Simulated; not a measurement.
# La7Ru3Si, r2SCAN: a self-consistent calculation at fixed positions

Program: an electronic-structure code (development build), plane waves with its own PAW datasets. The system is an isolated atom, molecule or cluster in a periodic box.

## Input

Lengths are in Å, energies in eV and positions fractional. Keys for the starting density, mixing and convergence are left out.

```yaml
crystal:
  lattice:
    - [13.42455, 0.0, 0.0]
    - [0.0, 13.382577, 0.0]
    - [0.0, 0.0, 13.156027]
  atoms:
    - { symbol: La, position: [0.448485007, 0.530355039, 0.696275376] }
    - { symbol: La, position: [0.297649399, 0.447948844, 0.309304756] }
    - { symbol: La, position: [0.554296852, 0.334925127, 0.312060574] }
    - { symbol: Ru, position: [0.388163619, 0.406258463, 0.515379927], spin: 2 }
    - { symbol: La, position: [0.547998793, 0.298582942, 0.602796621] }
    - { symbol: La, position: [0.610905095, 0.701417058, 0.533317422] }
    - { symbol: La, position: [0.702350601, 0.555062232, 0.303724624] }
    - { symbol: Ru, position: [0.654483729, 0.486170762, 0.508506977], spin: 2 }
    - { symbol: Ru, position: [0.481547663, 0.580883429, 0.314519902], spin: 2 }
    - { symbol: Si, position: [0.503504204, 0.506902088, 0.464829112] }
    - { symbol: La, position: [0.329157428, 0.666997047, 0.470598382] }
kpoints:
  mp_grid: { grid: [1, 1, 1], shift: [0.0, 0.0, 0.0] }
magnetization:
  spin_polarized: true
scf:
  occupations: { method: gaussian, width: 0.0539 }
hamiltonian:
  pseudopotentials: { kind: paw }
  xc: r2scan
basis:
  ecutwfc: 500
```

## Result

- Free energy: -62151.3886 eV per cell, -5650.1262 eV per atom (its zero depends on the PAW datasets)
- Energy extrapolated to zero smearing: -62151.3886 eV per cell
- Valence electrons: 129
- k-points at the start of the run: 1
- Spin: collinear
- Total spin moment of the cell: about 1.0 μB

Electrons near each atom are the smooth valence density's integral over a sphere (radii in Å: La 1.40, Ru 1.40, Si 1.40). The spheres may overlap, only waves up to 11 Å⁻¹ are summed, and the values aren't ionic charges. The spin moments are the program's own, from other spheres that don't overlap.

| Atom | Electrons | Spin moment, μB |
|---|---|---|
| La 1 | 8.18 | 0.00 |
| La 2 | 8.17 | 0.10 |
| La 3 | 8.13 | -0.16 |
| Ru 4 | 15.25 | -0.05 |
| La 5 | 8.20 | 0.00 |
| La 6 | 8.17 | 0.07 |
| La 7 | 8.21 | 0.06 |
| Ru 8 | 15.25 | -0.07 |
| Ru 9 | 15.12 | -0.03 |
| Si 10 | 4.51 | -0.01 |
| La 11 | 8.15 | -0.12 |

Long-wave Fourier components of the smooth valence density, as its integral over the cell times exp(-iG·r), in electrons:

| h k l | d, Å | Re | Im |
|---|---|---|---|
| 1 0 0 | 13.425 | -88.5 | 1.77 |
| 0 1 0 | 13.383 | -92.4 | -0.09 |
| 0 0 1 | 13.156 | -84.1 | -25.5 |
| 1 1 0 | 9.478 | 59.7 | 3.22 |
| 1 -1 0 | 9.478 | 63.8 | -3.39 |
| 1 0 1 | 9.396 | 57.7 | 10.3 |
| 1 0 -1 | 9.396 | 57.4 | -14.3 |
| 0 1 1 | 9.382 | 62.0 | 21.6 |
| 0 1 -1 | 9.382 | 54.3 | -22.6 |
| 1 1 1 | 7.690 | -41.9 | -10.4 |
| 1 1 -1 | 7.690 | -32.9 | 8.17 |
| 1 -1 1 | 7.690 | -38.1 | -7.83 |
| 1 -1 -1 | 7.690 | -42.2 | 16.1 |
| 2 0 0 | 6.712 | 18.1 | -2.00 |

This state isn't known to be the ground state.
